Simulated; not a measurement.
# BrSb, PBE: a self-consistent calculation at fixed positions

Program: an electronic-structure code (development build), plane waves with its own PAW datasets. The cell is a known structure type with other elements put in, then strained and with its atoms displaced. It was generated, and needn't be a real material.

## Input

Lengths are in Å, energies in eV and positions fractional. Keys for the starting density, mixing and convergence are left out.

```yaml
crystal:
  lattice:
    - [0.104973, 3.677732, 3.670231]
    - [3.555915, 0.154377, 3.620828]
    - [3.435635, 3.508048, 0.274657]
  atoms:
    - { symbol: Br, position: [0.024567, 0.001926, 0.975578] }
    - { symbol: Sb, position: [0.248707, 0.224417, 0.279801] }
kpoints:
  mp_grid: { grid: [5, 5, 5], shift: [0.0, 0.0, 0.0] }
magnetization:
  spin_polarized: false
scf:
  occupations: { method: fermi_dirac }
  lower_state_search: "off"
hamiltonian:
  pseudopotentials: { kind: paw }
  xc: pbe
basis:
  ecutwfc: 420
```

## Result

- Free energy: -9266.6009 eV per cell, -4633.3005 eV per atom (its zero depends on the PAW datasets)
- Energy extrapolated to zero smearing: -9266.5711 eV per cell
- Valence electrons: 22
- k-points at the start of the run: 63
- Spin: not polarised

Electrons near each atom are the smooth valence density's integral over a sphere (radii in Å: Br 1.40, Sb 1.40). The spheres may overlap, only waves up to 11 Å⁻¹ are summed, and the values aren't ionic charges.

| Atom | Electrons |
|---|---|
| Br 1 | 5.99 |
| Sb 2 | 12.88 |

Long-wave Fourier components of the smooth valence density, as its integral over the cell times exp(-iG·r), in electrons:

| h k l | d, Å | Re | Im |
|---|---|---|---|
| 1 1 1 | 4.229 | 4.63 | 11.0 |
| 1 0 0 | 4.063 | 4.29 | -11.4 |
| 0 1 0 | 3.993 | 5.89 | -10.6 |
| 0 0 1 | 3.810 | 1.99 | -9.72 |
| 1 0 1 | 3.504 | -6.15 | 1.81 |
| 1 1 0 | 3.491 | -6.22 | -2.30 |
| 0 1 1 | 3.438 | -6.30 | 0.81 |
| 2 1 1 | 2.596 | 9.70 | -0.41 |
| 1 2 1 | 2.534 | 9.35 | 1.03 |
| 1 -1 0 | 2.465 | 8.99 | -1.37 |
| 1 1 2 | 2.443 | 8.97 | -1.20 |
| 1 0 -1 | 2.374 | 8.55 | 0.85 |
| 0 1 -1 | 2.366 | 8.30 | 2.13 |
| 2 2 1 | 2.198 | 2.11 | -6.65 |

This state isn't known to be the ground state.
